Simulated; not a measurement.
# Ge6Si2H2, PBE: a self-consistent calculation at fixed positions

Program: an electronic-structure code (development build), plane waves with its own PAW datasets. The cell is a known structure type with other elements put in, then strained and with its atoms displaced. It was generated, and needn't be a real material.

## Input

Lengths are in Å, energies in eV and positions fractional. Keys for the starting density, mixing and convergence are left out.

```yaml
crystal:
  lattice:
    - [2.68487, 4.730082, 0.00488]
    - [-2.746891, 4.765889, -0.026227]
    - [0.035841, -0.0142, 6.277088]
  atoms:
    - { symbol: Ge, position: [0.689395, 0.951128, 0.003811] }
    - { symbol: Ge, position: [0.052288, 0.63172, 0.502588] }
    - { symbol: Ge, position: [0.36355, 0.692924, 0.998731] }
    - { symbol: Ge, position: [0.304944, 0.059699, 0.498044] }
    - { symbol: Ge, position: [0.942836, 0.365877, 0.99713] }
    - { symbol: Ge, position: [0.643512, 0.300314, 0.499252] }
    - { symbol: Si, position: [0.667756, 0.665171, 0.081027] }
    - { symbol: Si, position: [0.339389, 0.331569, 0.582717] }
    - { symbol: H, position: [0.665291, 0.665474, 0.229435] }
    - { symbol: H, position: [0.329915, 0.3367, 0.736234] }
kpoints:
  mp_grid: { grid: [4, 4, 3], shift: [0.5, 0.5, 0.0] }
magnetization:
  spin_polarized: false
scf:
  occupations: { method: fermi_dirac }
  lower_state_search: "off"
hamiltonian:
  pseudopotentials: { kind: paw }
  xc: pbe
basis:
  ecutwfc: 420
```

## Result

- Free energy: -27014.9872 eV per cell, -2701.4987 eV per atom (its zero depends on the PAW datasets)
- Energy extrapolated to zero smearing: -27014.9240 eV per cell
- Valence electrons: 94
- k-points at the start of the run: 24
- Spin: not polarised

Electrons near each atom are the smooth valence density's integral over a sphere (radii in Å: Ge 1.40, Si 1.40, H 0.66). The spheres may overlap, only waves up to 11 Å⁻¹ are summed, and the values aren't ionic charges.

| Atom | Electrons |
|---|---|
| Ge 1 | 13.36 |
| Ge 2 | 13.44 |
| Ge 3 | 13.46 |
| Ge 4 | 13.43 |
| Ge 5 | 13.49 |
| Ge 6 | 13.45 |
| Si 7 | 9.22 |
| Si 8 | 9.21 |
| H 9 | 1.12 |
| H 10 | 1.10 |

Long-wave Fourier components of the smooth valence density, as its integral over the cell times exp(-iG·r), in electrons:

| h k l | d, Å | Re | Im |
|---|---|---|---|
| 0 0 1 | 6.277 | 0.05 | 0.05 |
| 1 1 0 | 4.748 | -5.49 | 0.04 |
| 0 1 0 | 4.741 | -4.83 | -1.06 |
| 1 0 0 | 4.688 | -4.63 | 0.56 |
| 0 1 -1 | 3.805 | -3.14 | 15.4 |
| 1 1 -1 | 3.795 | 3.64 | -14.4 |
| 1 1 1 | 3.779 | -2.29 | -14.0 |
| 1 0 1 | 3.770 | 2.49 | 14.4 |
| 0 1 1 | 3.761 | 2.85 | 14.1 |
| 1 0 -1 | 3.742 | -4.04 | 13.4 |
| 0 0 2 | 3.138 | 59.1 | -2.67 |
| 1 2 0 | 2.750 | -19.9 | 0.57 |
| 2 1 0 | 2.719 | -22.0 | 0.29 |
| 1 -1 0 | 2.716 | -22.4 | 0.21 |

This state isn't known to be the ground state.
